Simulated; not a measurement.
# K2F10, PBE: a self-consistent calculation at fixed positions

Program: an electronic-structure code (development build), plane waves with its own PAW datasets. The cell is a slab in vacuum. It was generated, and needn't be a real material.

## Input

Lengths are in Å, energies in eV and positions fractional. Keys for the starting density, mixing and convergence are left out.

```yaml
crystal:
  lattice:
    - [6.101486, 0.0, 0.0]
    - [-2.902692, 7.492114, 0.0]
    - [0.0, 0.0, 24.11704713]
  atoms:
    - { symbol: K, position: [0.441312, 0.863835, 0.45029618] }
    - { symbol: K, position: [0.754517, 0.458778, 0.51181446] }
    - { symbol: F, position: [0.063804, 0.045549, 0.57119159] }
    - { symbol: F, position: [0.129711, 0.269948, 0.39053826] }
    - { symbol: F, position: [0.517937, 0.40491, 0.60946174] }
    - { symbol: F, position: [0.01116, 0.614706, 0.41586234] }
    - { symbol: F, position: [0.837187, 0.170877, 0.46180788] }
    - { symbol: F, position: [0.730368, 0.787877, 0.53028992] }
    - { symbol: F, position: [0.913181, 0.276457, 0.59367676] }
    - { symbol: F, position: [0.189344, 0.705503, 0.54397259] }
    - { symbol: F, position: [0.364072, 0.132676, 0.50208393] }
    - { symbol: F, position: [0.4632, 0.528185, 0.42937786] }
kpoints:
  mp_grid: { grid: [3, 3, 1], shift: [0.5, 0.5, 0.0] }
magnetization:
  spin_polarized: false
scf:
  occupations: { method: fermi_dirac }
hamiltonian:
  pseudopotentials: { kind: paw }
  xc: pbe
basis:
  ecutwfc: 420
efield:
  axis: 3
  dipole_correction: true
  amplitude: -0.017
```

## Result

- Free energy: -11134.2389 eV per cell, -927.8532 eV per atom (its zero depends on the PAW datasets)
- Energy extrapolated to zero smearing: -11133.5059 eV per cell
- Valence electrons: 88
- k-points at the start of the run: 5
- Spin: not polarised

Electrons near each atom are the smooth valence density's integral over a sphere (radii in Å: K 1.40, F 0.96). The spheres may overlap, only waves up to 11 Å⁻¹ are summed, and the values aren't ionic charges.

| Atom | Electrons |
|---|---|
| K 1 | 7.80 |
| K 2 | 7.81 |
| F 3 | 6.23 |
| F 4 | 6.28 |
| F 5 | 6.31 |
| F 6 | 6.38 |
| F 7 | 6.36 |
| F 8 | 6.36 |
| F 9 | 6.29 |
| F 10 | 6.37 |
| F 11 | 6.37 |
| F 12 | 6.37 |

Long-wave Fourier components of the smooth valence density, as its integral over the cell times exp(-iG·r), in electrons:

| h k l | d, Å | Re | Im |
|---|---|---|---|
| 0 0 1 | 24.117 | -79.8 | 0.03 |
| 0 0 2 | 12.059 | 57.9 | 0.09 |
| 0 0 3 | 8.039 | -29.9 | -0.37 |
| 0 1 0 | 7.492 | -7.86 | -7.34 |
| 0 1 1 | 7.155 | 8.69 | 6.47 |
| 0 1 -1 | 7.155 | 2.75 | 3.22 |
| 0 1 2 | 6.364 | -4.93 | -1.95 |
| 0 1 -2 | 6.364 | 4.35 | 4.49 |
| 0 0 4 | 6.029 | 4.59 | 0.60 |
| 1 0 0 | 5.689 | 3.91 | 0.58 |
| 1 -1 0 | 5.611 | 0.70 | 0.83 |
| 1 0 1 | 5.537 | -7.31 | -1.59 |
| 1 0 -1 | 5.537 | 1.88 | -1.23 |
| 0 1 3 | 5.481 | -1.84 | -3.16 |

This state isn't known to be the ground state.
